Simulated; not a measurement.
# Hg2P2O8Ca2, r2SCAN: a self-consistent calculation at fixed positions

Program: an electronic-structure code (development build), plane waves with its own PAW datasets. The cell is a slab in vacuum. It was generated, and needn't be a real material.

## Input

Lengths are in Å, energies in eV and positions fractional. Keys for the starting density, mixing and convergence are left out.

```yaml
crystal:
  lattice:
    - [8.473817, 0.0, 0.0]
    - [0.186847, 7.024618, 0.0]
    - [0.0, 0.0, 19.25797331]
  atoms:
    - { symbol: Hg, position: [0.164242, 0.572899, 0.55862438] }
    - { symbol: Hg, position: [0.842024, 0.085946, 0.55169283] }
    - { symbol: P, position: [0.238691, 0.09003, 0.55339042] }
    - { symbol: P, position: [0.734964, 0.6009, 0.55719532] }
    - { symbol: O, position: [0.146623, 0.106937, 0.48573328] }
    - { symbol: O, position: [0.834966, 0.400076, 0.55436213] }
    - { symbol: O, position: [0.145508, 0.566646, 0.44352668] }
    - { symbol: O, position: [0.843387, 0.773142, 0.55457143] }
    - { symbol: O, position: [0.376514, 0.294973, 0.55610236] }
    - { symbol: O, position: [0.628877, 0.606697, 0.48370183] }
    - { symbol: O, position: [0.369134, 0.899151, 0.5533417] }
    - { symbol: O, position: [0.642403, 0.086475, 0.44137563] }
    - { symbol: Ca, position: [0.482523, 0.331128, 0.46128768] }
    - { symbol: Ca, position: [0.50678, 0.842544, 0.46383517] }
kpoints:
  mp_grid: { grid: [2, 3, 1], shift: [0.5, 0.5, 0.0] }
magnetization:
  spin_polarized: false
scf:
  occupations: { method: fermi_dirac, width: 0.1358 }
  lower_state_search: "off"
hamiltonian:
  pseudopotentials: { kind: paw }
  xc: r2scan
efield:
  axis: 3
  dipole_correction: true
basis:
  ecutwfc: 500
```

## Result

- Free energy: -37360.1022 eV per cell, -2668.5787 eV per atom (its zero depends on the PAW datasets)
- Energy extrapolated to zero smearing: -37359.8404 eV per cell
- Valence electrons: 118
- k-points at the start of the run: 3
- Spin: not polarised

Electrons near each atom are the smooth valence density's integral over a sphere (radii in Å: Hg 1.40, P 1.39, O 0.95, Ca 1.40). The spheres may overlap, only waves up to 11 Å⁻¹ are summed, and the values aren't ionic charges.

| Atom | Electrons |
|---|---|
| Hg 1 | 18.33 |
| Hg 2 | 18.31 |
| P 3 | 6.46 |
| P 4 | 7.18 |
| O 5 | 5.79 |
| O 6 | 5.73 |
| O 7 | 5.31 |
| O 8 | 5.82 |
| O 9 | 5.62 |
| O 10 | 5.85 |
| O 11 | 5.71 |
| O 12 | 5.56 |
| Ca 13 | 8.67 |
| Ca 14 | 8.95 |

Long-wave Fourier components of the smooth valence density, as its integral over the cell times exp(-iG·r), in electrons:

| h k l | d, Å | Re | Im |
|---|---|---|---|
| 0 0 1 | 19.258 | -111 | 14.8 |
| 0 0 2 | 9.629 | 90.9 | -26.2 |
| 1 0 0 | 8.471 | -0.61 | 0.10 |
| 1 0 1 | 7.754 | 1.35 | 9.53 |
| 1 0 -1 | 7.754 | 0.86 | -9.94 |
| 0 1 0 | 7.025 | -1.02 | -1.98 |
| 0 1 1 | 6.599 | 0.25 | 0.69 |
| 0 1 -1 | 6.599 | 1.13 | 3.13 |
| 0 0 3 | 6.419 | -62.7 | 32.2 |
| 1 0 2 | 6.360 | -2.73 | -17.5 |
| 1 0 -2 | 6.360 | -2.17 | 18.4 |
| 0 1 2 | 5.675 | 0.89 | 0.32 |
| 0 1 -2 | 5.675 | -0.52 | -3.73 |
| 1 1 0 | 5.479 | 0.27 | 16.8 |

This state isn't known to be the ground state.
